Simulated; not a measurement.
# NCH5, PBE: a self-consistent calculation at fixed positions

Program: an electronic-structure code (development build), plane waves with its own PAW datasets. The system is an isolated atom, molecule or cluster in a periodic box.

## Input

Lengths are in Å, energies in eV and positions fractional. Keys for the starting density, mixing and convergence are left out.

```yaml
crystal:
  lattice:
    - [11.617126, 0.0, 0.0]
    - [0.0, 12.063198, 0.0]
    - [0.0, 0.0, 12.34224]
  atoms:
    - { symbol: "N", position: [0.451078331, 0.43727575, 0.548938491] }
    - { symbol: C, position: [0.494879848, 0.510414249, 0.472947755] }
    - { symbol: H, position: [0.415040119, 0.489930062, 0.609343742] }
    - { symbol: H, position: [0.517412957, 0.399692789, 0.575673166] }
    - { symbol: H, position: [0.584959881, 0.489607114, 0.449888135] }
    - { symbol: H, position: [0.450544684, 0.521115365, 0.390656258] }
    - { symbol: H, position: [0.495023606, 0.600307211, 0.500155944] }
kpoints:
  mp_grid: { grid: [1, 1, 1], shift: [0.0, 0.0, 0.0] }
magnetization:
  spin_polarized: false
scf:
  occupations: { method: fixed }
  lower_state_search: "off"
hamiltonian:
  pseudopotentials: { kind: paw }
  xc: pbe
basis:
  ecutwfc: 420
```

## Result

- Free energy: -714.8688 eV per cell, -102.1241 eV per atom (its zero depends on the PAW datasets)
- Valence electrons: 14
- k-points at the start of the run: 1
- Spin: not polarised

Electrons near each atom are the smooth valence density's integral over a sphere (radii in Å: N 1.02, C 1.06, H 0.66). The spheres may overlap, only waves up to 11 Å⁻¹ are summed, and the values aren't ionic charges.

| Atom | Electrons |
|---|---|
| N 1 | 5.59 |
| C 2 | 4.75 |
| H 3 | 0.89 |
| H 4 | 1.10 |
| H 5 | 0.86 |
| H 6 | 0.83 |
| H 7 | 0.84 |

Long-wave Fourier components of the smooth valence density, as its integral over the cell times exp(-iG·r), in electrons:

| h k l | d, Å | Re | Im |
|---|---|---|---|
| 0 0 1 | 12.342 | -12.8 | 0.89 |
| 0 1 0 | 12.063 | -12.8 | -1.69 |
| 1 0 0 | 11.617 | -13.0 | -1.91 |
| 0 1 1 | 8.627 | 12.6 | 0.82 |
| 0 1 -1 | 8.627 | 10.7 | 2.20 |
| 1 0 1 | 8.459 | 12.5 | 0.87 |
| 1 0 -1 | 8.459 | 11.2 | 2.46 |
| 1 1 0 | 8.368 | 11.3 | 3.23 |
| 1 -1 0 | 8.368 | 12.4 | 0.20 |
| 1 1 1 | 6.926 | -11.8 | -2.46 |
| 1 1 -1 | 6.926 | -8.88 | -3.23 |
| 1 -1 1 | 6.926 | -11.1 | 0.69 |
| 1 -1 -1 | 6.926 | -11.7 | -0.96 |
| 0 0 2 | 6.171 | 9.64 | -1.55 |

This state isn't known to be the ground state.
